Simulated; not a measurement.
# Cd12Au4, PBE: a self-consistent calculation at fixed positions

Program: an electronic-structure code (development build), plane waves with its own PAW datasets. The cell is a known structure type with other elements put in, then strained and with its atoms displaced. It was generated, and needn't be a real material.

## Input

Lengths are in Å, energies in eV and positions fractional. Keys for the starting density, mixing and convergence are left out.

```yaml
crystal:
  lattice:
    - [0.023969, 0.003608, 5.51513]
    - [5.610406, -5.445048, 2.778281]
    - [5.593674, 5.452285, -2.729508]
  atoms:
    - { symbol: Cd, position: [0.521471, 0.985958, 0.399226] }
    - { symbol: Cd, position: [0.592119, 0.387805, 0.030412] }
    - { symbol: Cd, position: [0.045173, 0.98646, 0.581639] }
    - { symbol: Cd, position: [0.89672, 0.602785, 0.956542] }
    - { symbol: Cd, position: [0.874396, 0.991731, 0.211859] }
    - { symbol: Cd, position: [0.134757, 0.204548, 0.983949] }
    - { symbol: Cd, position: [0.618366, 0.020852, 0.778521] }
    - { symbol: Cd, position: [0.375478, 0.805026, 0.003988] }
    - { symbol: Au, position: [0.443463, 0.31319, 0.265252] }
    - { symbol: Au, position: [0.233197, 0.32394, 0.70198] }
    - { symbol: Au, position: [0.474665, 0.719069, 0.672389] }
    - { symbol: Au, position: [0.799699, 0.729022, 0.257775] }
    - { symbol: Cd, position: [0.983728, 0.36645, 0.336104] }
    - { symbol: Cd, position: [0.629155, 0.366237, 0.655639] }
    - { symbol: Cd, position: [0.97619, 0.6334, 0.645296] }
    - { symbol: Cd, position: [0.349628, 0.641862, 0.370707] }
kpoints:
  mp_grid: { grid: [4, 3, 3], shift: [0.5, 0.5, 0.0] }
magnetization:
  spin_polarized: false
scf:
  occupations: { method: methfessel_paxton, width: 0.045 }
  lower_state_search: "off"
hamiltonian:
  pseudopotentials: { kind: paw }
  xc: pbe
basis:
  ecutwfc: 420
```

## Result

- Free energy: -151648.5230 eV per cell, -9478.0327 eV per atom (its zero depends on the PAW datasets)
- Energy extrapolated to zero smearing: -151648.5230 eV per cell
- Valence electrons: 316
- k-points at the start of the run: 18
- Spin: not polarised

Electrons near each atom are the smooth valence density's integral over a sphere (radii in Å: Cd 1.40, Au 1.40). The spheres may overlap, only waves up to 11 Å⁻¹ are summed, and the values aren't ionic charges.

| Atom | Electrons |
|---|---|
| Cd 1 | 18.80 |
| Cd 2 | 18.84 |
| Cd 3 | 18.79 |
| Cd 4 | 18.79 |
| Cd 5 | 18.85 |
| Cd 6 | 18.73 |
| Cd 7 | 18.73 |
| Cd 8 | 18.78 |
| Au 9 | 17.98 |
| Au 10 | 18.05 |
| Au 11 | 18.10 |
| Au 12 | 18.12 |
| Cd 13 | 18.78 |
| Cd 14 | 18.83 |
| Cd 15 | 18.88 |
| Cd 16 | 18.90 |

Long-wave Fourier components of the smooth valence density, as its integral over the cell times exp(-iG·r), in electrons:

| h k l | d, Å | Re | Im |
|---|---|---|---|
| 0 0 1 | 7.818 | -10.3 | -0.80 |
| 0 1 0 | 7.808 | -12.7 | 3.89 |
| 0 1 1 | 5.602 | -5.48 | -14.7 |
| 0 1 -1 | 5.450 | -6.69 | -4.96 |
| 1 1 0 | 4.965 | -15.2 | 3.25 |
| 1 0 -1 | 4.931 | -9.41 | 11.5 |
| 1 0 0 | 4.924 | -14.3 | 10.1 |
| 1 1 -1 | 4.918 | -16.4 | -9.98 |
| 0 0 2 | 3.909 | -22.6 | -11.5 |
| 0 2 0 | 3.904 | -10.6 | 17.5 |
| 1 1 1 | 3.714 | 1.18 | -21.4 |
| 1 2 0 | 3.709 | 14.8 | 3.83 |
| 1 -1 -1 | 3.683 | -4.23 | -2.96 |
| 1 0 -2 | 3.683 | 0.74 | -13.5 |

This state isn't known to be the ground state.
